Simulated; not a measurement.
# CuEuO2, PBE: a self-consistent calculation at fixed positions

Program: an electronic-structure code (development build), plane waves with its own PAW datasets. The cell matches entry 9008173 of the Crystallography Open Database, at 1.045 times its volume per atom.

## Input

Lengths are in Å, energies in eV and positions fractional. Keys for the starting density, mixing and convergence are left out.

```yaml
crystal:
  lattice:
    - [1.841786, 3.190065, 0.0]
    - [-1.841786, 3.190065, 0.0]
    - [0.0, -2.12671, 5.773975]
  atoms:
    - { symbol: Cu, position: [0.0, 0.0, 0.0] }
    - { symbol: Eu, position: [0.5, 0.5, 0.5] }
    - { symbol: O, position: [0.108, 0.108, 0.324] }
    - { symbol: O, position: [0.892, 0.892, 0.676] }
kpoints:
  mp_grid: { grid: [6, 6, 3], shift: [0.5, 0.5, 0.5] }
magnetization:
  spin_polarized: false
scf:
  occupations: { method: fermi_dirac }
  lower_state_search: "off"
hamiltonian:
  pseudopotentials: { kind: paw }
  xc: pbe
basis:
  ecutwfc: 420
```

## Result

- Free energy: -16523.7164 eV per cell, -4130.9291 eV per atom (its zero depends on the PAW datasets)
- Energy extrapolated to zero smearing: -16523.3510 eV per cell
- Valence electrons: 48
- k-points at the start of the run: 33
- Spin: not polarised

Electrons near each atom are the smooth valence density's integral over a sphere (radii in Å: Cu 1.40, Eu 1.40, O 0.95). The spheres may overlap, only waves up to 11 Å⁻¹ are summed, and the values aren't ionic charges.

| Atom | Electrons |
|---|---|
| Cu 1 | 18.77 |
| Eu 2 | 14.78 |
| O 3 | 5.67 |
| O 4 | 5.67 |

Long-wave Fourier components of the smooth valence density, as its integral over the cell times exp(-iG·r), in electrons:

| h k l | d, Å | Re | Im |
|---|---|---|---|
| 0 0 1 | 5.774 | -1.67 | 0.00 |
| 0 1 0 | 3.137 | 12.0 | 0.00 |
| 1 0 0 | 3.137 | 12.0 | 0.00 |
| 1 1 -1 | 3.137 | 12.0 | 0.00 |
| 0 1 -1 | 2.994 | 26.0 | 0.00 |
| 1 0 -1 | 2.994 | 26.0 | 0.00 |
| 1 1 0 | 2.994 | 26.0 | 0.00 |
| 0 0 2 | 2.887 | 18.4 | 0.00 |
| 0 1 1 | 2.568 | 14.4 | 0.00 |
| 1 1 -2 | 2.568 | 14.4 | 0.00 |
| 1 0 1 | 2.568 | 14.4 | 0.00 |
| 0 1 -2 | 2.347 | -1.82 | 0.00 |
| 1 0 -2 | 2.347 | -1.82 | 0.00 |
| 1 1 1 | 2.347 | -1.82 | 0.00 |

This state isn't known to be the ground state.
